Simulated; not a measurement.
# Cd4Zn2S4, a composed functional: a self-consistent calculation at fixed positions

Program: an electronic-structure code (development build), plane waves with its own PAW datasets. The cell is a known structure type with other elements put in, at an estimated volume. It was generated, and needn't be a real material.

## Input

Lengths are in Å, energies in eV and positions fractional. Keys for the starting density, mixing and convergence are left out.

```yaml
crystal:
  lattice:
    - [3.995839, 0.0, 0.0]
    - [0.0, 7.918675, 0.0]
    - [-1.916438, 0.0, 6.221763]
  atoms:
    - { symbol: Cd, position: [0.6297, 0.1511, 0.4081] }
    - { symbol: Cd, position: [0.3703, 0.6511, 0.0919] }
    - { symbol: Cd, position: [0.3703, 0.8489, 0.5919] }
    - { symbol: Cd, position: [0.6297, 0.3489, 0.9081] }
    - { symbol: Zn, position: [0.0, 0.0, 0.0] }
    - { symbol: Zn, position: [0.0, 0.5, 0.5] }
    - { symbol: S, position: [0.2014, 0.3705, 0.2338] }
    - { symbol: S, position: [0.7986, 0.8705, 0.2662] }
    - { symbol: S, position: [0.7986, 0.6295, 0.7662] }
    - { symbol: S, position: [0.2014, 0.1295, 0.7338] }
kpoints:
  mp_grid: { grid: [5, 3, 3], shift: [0.0, 0.5, 0.0] }
magnetization:
  spin_polarized: false
scf:
  occupations: { method: fermi_dirac }
  lower_state_search: "off"
hamiltonian:
  pseudopotentials: { kind: paw }
  xc: { exchange: r2scan, correlation: pbe }
basis:
  ecutwfc: 500
```

## Result

- Free energy: -43345.7983 eV per cell, -4334.5798 eV per atom (its zero depends on the PAW datasets)
- Energy extrapolated to zero smearing: -43345.7224 eV per cell
- Valence electrons: 128
- k-points at the start of the run: 16
- Spin: not polarised

Electrons near each atom are the smooth valence density's integral over a sphere (radii in Å: Cd 1.40, Zn 1.40, S 1.32). The spheres may overlap, only waves up to 11 Å⁻¹ are summed, and the values aren't ionic charges.

| Atom | Electrons |
|---|---|
| Cd 1 | 18.75 |
| Cd 2 | 18.75 |
| Cd 3 | 18.75 |
| Cd 4 | 18.75 |
| Zn 5 | 11.14 |
| Zn 6 | 11.14 |
| S 7 | 5.41 |
| S 8 | 5.41 |
| S 9 | 5.41 |
| S 10 | 5.41 |

Long-wave Fourier components of the smooth valence density, as its integral over the cell times exp(-iG·r), in electrons:

| h k l | d, Å | Re | Im |
|---|---|---|---|
| 0 1 1 | 4.892 | -13.7 | 0.00 |
| 0 1 -1 | 4.892 | -13.7 | 0.00 |
| 0 2 0 | 3.959 | -1.84 | 0.00 |
| 1 0 0 | 3.819 | -19.0 | 0.00 |
| 1 1 0 | 3.440 | 25.6 | 0.00 |
| 1 -1 0 | 3.440 | -25.6 | 0.00 |
| 1 1 -1 | 3.418 | 15.4 | 0.00 |
| 1 -1 -1 | 3.418 | 15.4 | 0.00 |
| 0 2 1 | 3.340 | -17.2 | 0.00 |
| 0 2 -1 | 3.340 | 17.2 | 0.00 |
| 0 0 2 | 3.111 | 28.5 | 0.00 |
| 0 1 2 | 2.896 | 37.7 | 0.00 |
| 0 1 -2 | 2.896 | -37.7 | 0.00 |
| 1 0 -2 | 2.859 | 35.5 | 0.00 |

This state isn't known to be the ground state.
